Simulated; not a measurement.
# Pd2Sb2Yb2, PBE: a self-consistent calculation at fixed positions

Program: an electronic-structure code (development build), plane waves with its own PAW datasets. The cell is strained, with displaced atoms. It was generated, and needn't be a real material.

## Input

Lengths are in Å, energies in eV and positions fractional. Keys for the starting density, mixing and convergence are left out.

```yaml
crystal:
  lattice:
    - [-6.334473, 3.210691, 3.208269]
    - [3.199557, 0.041248, 3.231662]
    - [3.230796, 3.327801, 0.010009]
  atoms:
    - { symbol: Pd, position: [0.998024, 0.004822, 0.970251] }
    - { symbol: Pd, position: [0.475511, 0.487553, 0.474647] }
    - { symbol: Sb, position: [0.252014, 0.759096, 0.764478] }
    - { symbol: Sb, position: [0.748554, 0.23283, 0.262114] }
    - { symbol: Yb, position: [0.124733, 0.390865, 0.34101] }
    - { symbol: Yb, position: [0.621088, 0.849823, 0.876266] }
kpoints:
  mp_grid: { grid: [3, 5, 5], shift: [0.5, 0.0, 0.5] }
magnetization:
  spin_polarized: false
scf:
  occupations: { method: fermi_dirac }
  lower_state_search: "off"
hamiltonian:
  pseudopotentials: { kind: paw }
  xc: pbe
basis:
  ecutwfc: 420
```

## Result

- Free energy: -54505.1875 eV per cell, -9084.1979 eV per atom (its zero depends on the PAW datasets)
- Energy extrapolated to zero smearing: -54505.0305 eV per cell
- Valence electrons: 114
- k-points at the start of the run: 38
- Spin: not polarised

Electrons near each atom are the smooth valence density's integral over a sphere (radii in Å: Pd 1.40, Sb 1.40, Yb 1.40). The spheres may overlap, only waves up to 11 Å⁻¹ are summed, and the values aren't ionic charges.

| Atom | Electrons |
|---|---|
| Pd 1 | 17.27 |
| Pd 2 | 17.30 |
| Sb 3 | 13.32 |
| Sb 4 | 13.28 |
| Yb 5 | 22.43 |
| Yb 6 | 22.36 |

Long-wave Fourier components of the smooth valence density, as its integral over the cell times exp(-iG·r), in electrons:

| h k l | d, Å | Re | Im |
|---|---|---|---|
| 1 0 0 | 7.396 | -0.45 | -2.71 |
| 0 0 1 | 3.971 | 3.34 | -2.29 |
| 1 -1 -1 | 3.893 | -1.65 | -1.13 |
| 0 1 0 | 3.887 | -1.71 | 1.86 |
| 0 1 1 | 3.772 | 0.81 | 43.1 |
| 1 0 -1 | 3.756 | 9.26 | 32.2 |
| 1 -1 0 | 3.708 | 6.69 | 38.5 |
| 2 0 0 | 3.698 | 6.43 | -32.0 |
| 1 0 1 | 3.288 | 8.88 | 0.71 |
| 1 1 0 | 3.223 | 9.11 | 1.63 |
| 2 -1 -1 | 3.191 | 9.01 | 3.88 |
| 1 1 1 | 2.999 | 3.31 | -3.18 |
| 2 0 -1 | 2.950 | 3.05 | -6.86 |
| 2 -1 0 | 2.939 | -3.16 | 0.46 |

This state isn't known to be the ground state.
